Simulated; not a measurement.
# Zn8Yb4, PBE: a self-consistent calculation at fixed positions

Program: an electronic-structure code (development build), plane waves with its own PAW datasets. The cell is a known structure type with other elements put in, at an estimated volume. It was generated, and needn't be a real material.

## Input

Lengths are in Å, energies in eV and positions fractional. Keys for the starting density, mixing and convergence are left out.

```yaml
crystal:
  lattice:
    - [6.19295, 0.0, 0.0]
    - [-3.096475, 5.363253, 0.0]
    - [0.0, 0.0, 10.033914]
  atoms:
    - { symbol: Zn, position: [0.8304, 0.6608, 0.25] }
    - { symbol: Zn, position: [0.1696, 0.8304, 0.75] }
    - { symbol: Zn, position: [0.3392, 0.1696, 0.25] }
    - { symbol: Zn, position: [0.1696, 0.3392, 0.75] }
    - { symbol: Zn, position: [0.8304, 0.1696, 0.25] }
    - { symbol: Zn, position: [0.6608, 0.8304, 0.75] }
    - { symbol: Yb, position: [0.3333, 0.6667, 0.06146] }
    - { symbol: Yb, position: [0.6666, 0.3333, 0.56146] }
    - { symbol: Yb, position: [0.3333, 0.6667, 0.43854] }
    - { symbol: Yb, position: [0.6667, 0.3334, 0.93854] }
    - { symbol: Zn, position: [0.0, 0.0, 0.0] }
    - { symbol: Zn, position: [0.0, 0.0, 0.5] }
kpoints:
  mp_grid: { grid: [4, 4, 2], shift: [0.0, 0.0, 0.5] }
magnetization:
  spin_polarized: false
scf:
  occupations: { method: cold, width: 0.0794 }
  lower_state_search: "off"
hamiltonian:
  pseudopotentials: { kind: paw }
  xc: pbe
basis:
  ecutwfc: 420
```

## Result

- Free energy: -81732.5453 eV per cell, -6811.0454 eV per atom (its zero depends on the PAW datasets)
- Energy extrapolated to zero smearing: -81732.5528 eV per cell
- Valence electrons: 192
- k-points at the start of the run: 10
- Spin: not polarised

Electrons near each atom are the smooth valence density's integral over a sphere (radii in Å: Zn 1.40, Yb 1.40). The spheres may overlap, only waves up to 11 Å⁻¹ are summed, and the values aren't ionic charges.

| Atom | Electrons |
|---|---|
| Zn 1 | 10.94 |
| Zn 2 | 10.94 |
| Zn 3 | 10.94 |
| Zn 4 | 10.94 |
| Zn 5 | 10.94 |
| Zn 6 | 10.94 |
| Yb 7 | 21.94 |
| Yb 8 | 21.94 |
| Yb 9 | 21.94 |
| Yb 10 | 21.94 |
| Zn 11 | 10.92 |
| Zn 12 | 10.92 |

Long-wave Fourier components of the smooth valence density, as the integral over the cell of the density times exp(-iG·r), in electrons:

| h k l | d, Å | Re | Im |
|---|---|---|---|
| 1 0 0 | 5.363 | -11.1 | -0.01 |
| 0 1 0 | 5.363 | -11.1 | 0.01 |
| 1 -1 0 | 5.363 | -11.1 | -0.01 |
| 0 0 2 | 5.017 | 16.9 | 0.00 |
| 1 0 1 | 4.730 | -7.65 | 0.00 |
| 1 0 -1 | 4.730 | 7.68 | 0.01 |
| 0 1 1 | 4.730 | 7.65 | 0.00 |
| 0 1 -1 | 4.730 | -7.68 | 0.01 |
| 1 -1 1 | 4.730 | 7.67 | 0.01 |
| 1 -1 -1 | 4.730 | -7.67 | -0.01 |
| 1 0 2 | 3.664 | -15.5 | 0.00 |
| 1 0 -2 | 3.664 | -15.5 | -0.01 |
| 0 1 2 | 3.664 | -15.5 | 0.00 |
| 0 1 -2 | 3.664 | -15.5 | 0.01 |

This state isn't known to be the ground state.
